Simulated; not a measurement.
# La6Ga8Br2, r2SCAN: a self-consistent calculation at fixed positions

Program: an electronic-structure code (development build), plane waves with its own PAW datasets. The cell is a known structure type with other elements put in, then strained and with its atoms displaced. It was generated, and needn't be a real material.

## Input

Lengths are in Å, energies in eV and positions fractional. Keys for the starting density, mixing and convergence are left out.

```yaml
crystal:
  lattice:
    - [-4.131705, 4.140088, 5.728236]
    - [4.253816, -4.343291, 5.962866]
    - [4.081782, 4.293368, -5.874795]
  atoms:
    - { symbol: La, position: [0.26322, 0.271339, 0.032472] }
    - { symbol: La, position: [0.755177, 0.734072, 0.993277] }
    - { symbol: La, position: [0.664809, 0.84791, 0.516334] }
    - { symbol: La, position: [0.861962, 0.335956, 0.185343] }
    - { symbol: La, position: [0.331074, 0.153913, 0.503633] }
    - { symbol: La, position: [0.183792, 0.679155, 0.846949] }
    - { symbol: Ga, position: [0.365998, 0.579585, 0.520172] }
    - { symbol: Ga, position: [0.541899, 0.048879, 0.192228] }
    - { symbol: Ga, position: [0.074969, 0.853599, 0.497284] }
    - { symbol: Ga, position: [0.856583, 0.343794, 0.794909] }
    - { symbol: Ga, position: [0.1461, 0.648931, 0.211252] }
    - { symbol: Ga, position: [0.91153, 0.139141, 0.468845] }
    - { symbol: Ga, position: [0.440299, 0.930033, 0.771901] }
    - { symbol: Ga, position: [0.651801, 0.441774, 0.492555] }
    - { symbol: Br, position: [0.983999, 0.005377, 0.001456] }
    - { symbol: Br, position: [0.491625, 0.52085, 0.993324] }
kpoints:
  mp_grid: { grid: [3, 3, 3], shift: [0.0, 0.5, 0.0] }
magnetization:
  spin_polarized: false
scf:
  occupations: { method: gaussian, width: 0.0229 }
  lower_state_search: "off"
hamiltonian:
  pseudopotentials: { kind: paw }
  xc: r2scan
basis:
  ecutwfc: 500
```

## Result

- Free energy: -73511.2993 eV per cell, -4594.4562 eV per atom (its zero depends on the PAW datasets)
- Energy extrapolated to zero smearing: -73511.2979 eV per cell
- Valence electrons: 184
- k-points at the start of the run: 14
- Spin: not polarised

Electrons near each atom are the smooth valence density's integral over a sphere (radii in Å: La 1.40, Ga 1.40, Br 1.40). The spheres may overlap, only waves up to 11 Å⁻¹ are summed, and the values aren't ionic charges.

| Atom | Electrons |
|---|---|
| La 1 | 8.21 |
| La 2 | 8.29 |
| La 3 | 8.12 |
| La 4 | 8.12 |
| La 5 | 8.11 |
| La 6 | 8.16 |
| Ga 7 | 12.12 |
| Ga 8 | 12.08 |
| Ga 9 | 12.09 |
| Ga 10 | 12.03 |
| Ga 11 | 12.13 |
| Ga 12 | 12.01 |
| Ga 13 | 12.12 |
| Ga 14 | 12.00 |
| Br 15 | 6.29 |
| Br 16 | 6.26 |

Long-wave Fourier components of the smooth valence density, as its integral over the cell times exp(-iG·r), in electrons:

| h k l | d, Å | Re | Im |
|---|---|---|---|
| 0 1 -1 | 6.951 | 1.05 | -0.25 |
| 0 1 0 | 6.852 | 1.49 | 3.93 |
| 1 0 0 | 6.726 | -2.05 | -0.80 |
| 1 0 -1 | 6.719 | 3.18 | 3.83 |
| 1 -1 0 | 5.960 | -19.7 | 3.92 |
| 0 0 1 | 5.893 | -16.0 | -1.92 |
| 1 1 -1 | 5.842 | -52.5 | 0.98 |
| 0 2 -1 | 4.256 | 15.1 | 0.46 |
| 1 -1 1 | 4.215 | -11.4 | 1.02 |
| 1 1 -2 | 4.169 | 16.9 | -8.07 |
| 1 -1 -1 | 4.167 | -8.13 | 2.22 |
| 1 1 0 | 4.129 | 18.5 | -3.33 |
| 2 0 -1 | 4.093 | 18.6 | 4.24 |
| 1 -2 1 | 3.638 | 1.98 | 0.28 |

This state isn't known to be the ground state.
